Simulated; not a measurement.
# N4S4Sr2C4, LDA: a self-consistent calculation at fixed positions

Program: an electronic-structure code (development build), plane waves with its own PAW datasets. The cell is a known structure type with other elements put in, at an estimated volume, with no exact symmetry. It was generated, and needn't be a real material.

## Input

Lengths are in Å, energies in eV and positions fractional. Keys for the starting density, mixing and convergence are left out.

```yaml
crystal:
  lattice:
    - [4.89146193, 3.28587494, -0.01479226]
    - [4.88188111, -3.27163146, -0.00976275]
    - [0.20340724, 0.00648398, -8.06793141]
  atoms:
    - { symbol: "N", position: [0.71508, 0.159183, 0.448456] }
    - { symbol: "N", position: [0.83455, 0.28396, 0.044229] }
    - { symbol: "N", position: [0.264084, 0.834403, 0.54894] }
    - { symbol: "N", position: [0.148741, 0.738522, 0.940797] }
    - { symbol: S, position: [0.24993, 0.350409, 0.327677] }
    - { symbol: S, position: [0.660974, 0.746818, 0.175779] }
    - { symbol: S, position: [0.765026, 0.640085, 0.67533] }
    - { symbol: S, position: [0.346027, 0.245084, 0.82255] }
    - { symbol: Sr, position: [0.106343, 0.88882, 0.254433] }
    - { symbol: Sr, position: [0.909043, 0.088701, 0.759612] }
    - { symbol: C, position: [0.511031, 0.235576, 0.398092] }
    - { symbol: C, position: [0.752297, 0.479559, 0.098332] }
    - { symbol: C, position: [0.490631, 0.757017, 0.608356] }
    - { symbol: C, position: [0.238776, 0.519482, 0.893067] }
kpoints:
  mp_grid: { grid: [4, 4, 3], shift: [0.0, 0.0, 0.0] }
magnetization:
  spin_polarized: false
scf:
  occupations: { method: gaussian, width: 0.0672 }
hamiltonian:
  pseudopotentials: { kind: paw }
  xc: lda
basis:
  ecutwfc: 420
```

## Result

- Free energy: -12838.4495 eV per cell, -917.0321 eV per atom (its zero depends on the PAW datasets)
- Energy extrapolated to zero smearing: -12838.4495 eV per cell
- Valence electrons: 80
- k-points at the start of the run: 26
- Spin: not polarised

Electrons near each atom are the smooth valence density's integral over a sphere (radii in Å: N 1.02, S 1.32, Sr 1.40, C 1.06). The spheres may overlap, only waves up to 11 Å⁻¹ are summed, and the values aren't ionic charges.

| Atom | Electrons |
|---|---|
| N 1 | 5.27 |
| N 2 | 5.37 |
| N 3 | 4.97 |
| N 4 | 5.14 |
| S 5 | 5.84 |
| S 6 | 5.74 |
| S 7 | 5.68 |
| S 8 | 5.69 |
| Sr 9 | 8.01 |
| Sr 10 | 8.05 |
| C 11 | 4.93 |
| C 12 | 4.97 |
| C 13 | 4.34 |
| C 14 | 4.57 |

Long-wave Fourier components of the smooth valence density, as the integral over the cell of the density times exp(-iG·r), in electrons:

| h k l | d, Å | Re | Im |
|---|---|---|---|
| 0 0 1 | 8.067 | 0.12 | 0.66 |
| 1 0 0 | 5.452 | 4.76 | -0.27 |
| 0 1 0 | 5.438 | 3.75 | 0.84 |
| 1 1 0 | 4.885 | 13.2 | 0.89 |
| 1 0 1 | 4.553 | 8.36 | 2.17 |
| 0 1 1 | 4.539 | -7.44 | 0.18 |
| 1 0 -1 | 4.482 | 8.70 | -0.09 |
| 0 1 -1 | 4.480 | -8.19 | -0.67 |
| 1 1 1 | 4.231 | 0.76 | -0.70 |
| 1 1 -1 | 4.128 | 0.22 | -1.30 |
| 0 0 2 | 4.034 | -4.95 | 1.90 |
| 1 -1 0 | 3.279 | -1.66 | -2.09 |
| 1 0 2 | 3.269 | 7.12 | 1.85 |
| 0 1 2 | 3.262 | 7.04 | 0.27 |

This state isn't known to be the ground state.
